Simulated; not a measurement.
# Pu2O4, r2SCAN +U: a self-consistent calculation at fixed positions

Program: an electronic-structure code (development build), plane waves with its own PAW datasets. The cell is a known structure type with other elements put in, at an estimated volume. It was generated, and needn't be a real material.

## Input

Lengths are in Å, energies in eV and positions fractional. Keys for the starting density, mixing and convergence are left out.

```yaml
crystal:
  lattice:
    - [2.70855188, 2.70855188, 0.0]
    - [-2.70855188, 2.70855188, 0.0]
    - [0.0, 0.0, 5.41710375]
  atoms:
    - { symbol: Pu, position: [0.0, 0.0, 0.0], spin: 4.0 }
    - { symbol: Pu, position: [0.5, 0.5, 0.5], spin: 4.0 }
    - { symbol: O, position: [0.5, 0.0, 0.25] }
    - { symbol: O, position: [0.0, 0.5, 0.75] }
    - { symbol: O, position: [0.5, 0.0, 0.75] }
    - { symbol: O, position: [0.0, 0.5, 0.25] }
kpoints:
  mp_grid: { grid: [5, 5, 4], shift: [0.5, 0.5, 0.5] }
magnetization:
  spin_polarized: true
scf:
  occupations: { method: gaussian, width: 0.02 }
hamiltonian:
  pseudopotentials: { kind: paw }
  xc: r2scan
  hubbard:
    projectors: all-electron-ortho-atomic
    sites: [{ species: Pu, l: f, u_eff: 2.44 }]
basis:
  ecutwfc: 500
```

## Result

- Free energy: -32440.6742 eV per cell, -5406.7790 eV per atom (its zero depends on the PAW datasets)
- Energy extrapolated to zero smearing: -32440.6742 eV per cell
- Valence electrons: 56
- k-points at the start of the run: 50 (the crystal's symmetry wasn't imposed)
- Spin: collinear
- Total spin moment of the cell: about 8.0 μB

Electrons near each atom are the smooth valence density's integral over a sphere (radii in Å: Pu 1.40, O 0.95). The spheres may overlap, only waves up to 11 Å⁻¹ are summed, and the values aren't ionic charges. The spin moments are the program's own, from other spheres that don't overlap.

| Atom | Electrons | Spin moment, μB |
|---|---|---|
| Pu 1 | 13.13 | 3.67 |
| Pu 2 | 13.13 | 3.67 |
| O 3 | 5.78 | -0.02 |
| O 4 | 5.77 | -0.03 |
| O 5 | 5.78 | -0.02 |
| O 6 | 5.77 | -0.03 |

Long-wave Fourier components of the smooth valence density, as the integral over the cell of the density times exp(-iG·r), in electrons:

| h k l | d, Å | Re | Im |
|---|---|---|---|
| 0 1 1 | 3.128 | 15.5 | 0.00 |
| 0 1 -1 | 3.128 | 15.5 | 0.00 |
| 1 0 1 | 3.128 | 15.5 | 0.00 |
| 1 0 -1 | 3.128 | 15.5 | 0.00 |
| 1 1 0 | 2.709 | -4.38 | 0.00 |
| 1 -1 0 | 2.709 | -4.39 | 0.00 |
| 0 0 2 | 2.709 | -4.38 | 0.00 |
| 0 2 0 | 1.915 | 17.5 | 0.00 |
| 2 0 0 | 1.915 | 17.5 | 0.00 |
| 1 1 2 | 1.915 | 17.5 | 0.00 |
| 1 1 -2 | 1.915 | 17.5 | 0.00 |
| 1 -1 2 | 1.915 | 17.5 | 0.00 |
| 1 -1 -2 | 1.915 | 17.5 | 0.00 |
| 0 2 1 | 1.806 | -0.03 | 0.00 |

This state isn't known to be the ground state. An open f shell has many self-consistent states, and a run often ends in a higher one.
